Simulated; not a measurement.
# SiLiGa, PBE: a self-consistent calculation at fixed positions

Program: an electronic-structure code (development build), plane waves with its own PAW datasets. The cell matches entry 1522611 of the Crystallography Open Database, at 1.017 times its volume per atom.

## Input

Lengths are in Å, energies in eV and positions fractional. Keys for the starting density, mixing and convergence are left out.

```yaml
crystal:
  lattice:
    - [0.0, 3.062279, 3.062279]
    - [3.062279, 0.0, 3.062279]
    - [3.062279, 3.062279, 0.0]
  atoms:
    - { symbol: Si, position: [0.5, 0.5, 0.5] }
    - { symbol: Li, position: [0.0, 0.0, 0.0] }
    - { symbol: Ga, position: [0.25, 0.25, 0.25] }
kpoints:
  mp_grid: { grid: [5, 5, 5], shift: [0.0, 0.0, 0.0] }
magnetization:
  spin_polarized: false
scf:
  occupations: { method: fermi_dirac }
  lower_state_search: "off"
hamiltonian:
  pseudopotentials: { kind: paw }
  xc: pbe
basis:
  ecutwfc: 420
```

## Result

- Free energy: -4623.8125 eV per cell, -1541.2708 eV per atom (its zero depends on the PAW datasets)
- Energy extrapolated to zero smearing: -4623.8059 eV per cell
- Valence electrons: 20
- k-points at the start of the run: 10
- Spin: not polarised

Electrons near each atom are the smooth valence density's integral over a sphere (radii in Å: Si 1.40, Li 1.40, Ga 1.40). The spheres may overlap, only waves up to 11 Å⁻¹ are summed, and the values aren't ionic charges.

| Atom | Electrons |
|---|---|
| Si 1 | 3.14 |
| Li 2 | 2.70 |
| Ga 3 | 12.01 |

Long-wave Fourier components of the smooth valence density, as its integral over the cell times exp(-iG·r), in electrons:

| h k l | d, Å | Re | Im |
|---|---|---|---|
| 0 0 1 | 3.536 | 0.40 | -9.87 |
| 0 1 0 | 3.536 | 0.40 | -9.87 |
| 1 0 0 | 3.536 | 0.40 | -9.87 |
| 1 1 1 | 3.536 | 0.40 | 9.87 |
| 0 1 1 | 3.062 | -6.24 | 0.00 |
| 1 0 1 | 3.062 | -6.24 | 0.00 |
| 1 1 0 | 3.062 | -6.24 | 0.00 |
| 0 1 -1 | 2.165 | 9.00 | 0.00 |
| 1 0 -1 | 2.165 | 9.00 | 0.00 |
| 1 1 2 | 2.165 | 9.00 | 0.00 |
| 1 -1 0 | 2.165 | 9.00 | 0.00 |
| 1 2 1 | 2.165 | 9.00 | 0.00 |
| 2 1 1 | 2.165 | 9.00 | 0.00 |
| 0 1 2 | 1.847 | 1.55 | 6.42 |

This state isn't known to be the ground state.
